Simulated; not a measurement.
# Ir2O4, PBE: a self-consistent calculation at fixed positions

Program: an electronic-structure code (development build), plane waves with its own PAW datasets. The cell is strained, with displaced atoms. It was generated, and needn't be a real material.

## Input

Lengths are in Å, energies in eV and positions fractional. Keys for the starting density, mixing and convergence are left out.

```yaml
crystal:
  lattice:
    - [4.398267, -0.00769, -0.020133]
    - [-0.00769, 4.432075, 0.036868]
    - [-0.014116, 0.025849, 3.122316]
  atoms:
    - { symbol: Ir, position: [0.990132, 0.010683, 0.97811] }
    - { symbol: Ir, position: [0.527188, 0.505458, 0.453599] }
    - { symbol: O, position: [0.309601, 0.298854, 0.971817] }
    - { symbol: O, position: [0.194222, 0.825043, 0.487542] }
    - { symbol: O, position: [0.684004, 0.701593, 0.001819] }
    - { symbol: O, position: [0.815052, 0.199124, 0.483214] }
kpoints:
  mp_grid: { grid: [4, 4, 6], shift: [0.0, 0.5, 0.0] }
magnetization:
  spin_polarized: false
scf:
  occupations: { method: gaussian, width: 0.1425 }
  lower_state_search: "off"
hamiltonian:
  pseudopotentials: { kind: paw }
  xc: pbe
basis:
  ecutwfc: 420
```

## Result

- Free energy: -26134.0717 eV per cell, -4355.6786 eV per atom (its zero depends on the PAW datasets)
- Energy extrapolated to zero smearing: -26134.0581 eV per cell
- Valence electrons: 58
- k-points at the start of the run: 48
- Spin: not polarised

Electrons near each atom are the smooth valence density's integral over a sphere (radii in Å: Ir 1.40, O 0.95). The spheres may overlap, only waves up to 11 Å⁻¹ are summed, and the values aren't ionic charges.

| Atom | Electrons |
|---|---|
| Ir 1 | 16.97 |
| Ir 2 | 16.91 |
| O 3 | 5.79 |
| O 4 | 5.77 |
| O 5 | 5.93 |
| O 6 | 5.91 |

Long-wave Fourier components of the smooth valence density, as its integral over the cell times exp(-iG·r), in electrons:

| h k l | d, Å | Re | Im |
|---|---|---|---|
| 0 1 0 | 4.432 | 0.85 | -0.72 |
| 1 0 0 | 4.398 | 0.02 | 2.72 |
| 1 -1 0 | 3.127 | 22.6 | -0.22 |
| 0 0 1 | 3.122 | 0.28 | -1.61 |
| 1 1 0 | 3.116 | 22.0 | -3.15 |
| 0 1 1 | 2.572 | 11.6 | 2.49 |
| 1 0 -1 | 2.557 | 9.00 | -3.70 |
| 1 0 1 | 2.535 | 11.1 | 2.19 |
| 0 1 -1 | 2.533 | 9.90 | -3.55 |
| 1 -1 -1 | 2.230 | 12.1 | 2.23 |
| 0 2 0 | 2.216 | 3.26 | -0.66 |
| 1 1 1 | 2.211 | -12.3 | -0.14 |
| 1 1 -1 | 2.200 | -10.6 | 3.88 |
| 2 0 0 | 2.199 | 3.39 | -1.33 |

This state isn't known to be the ground state.
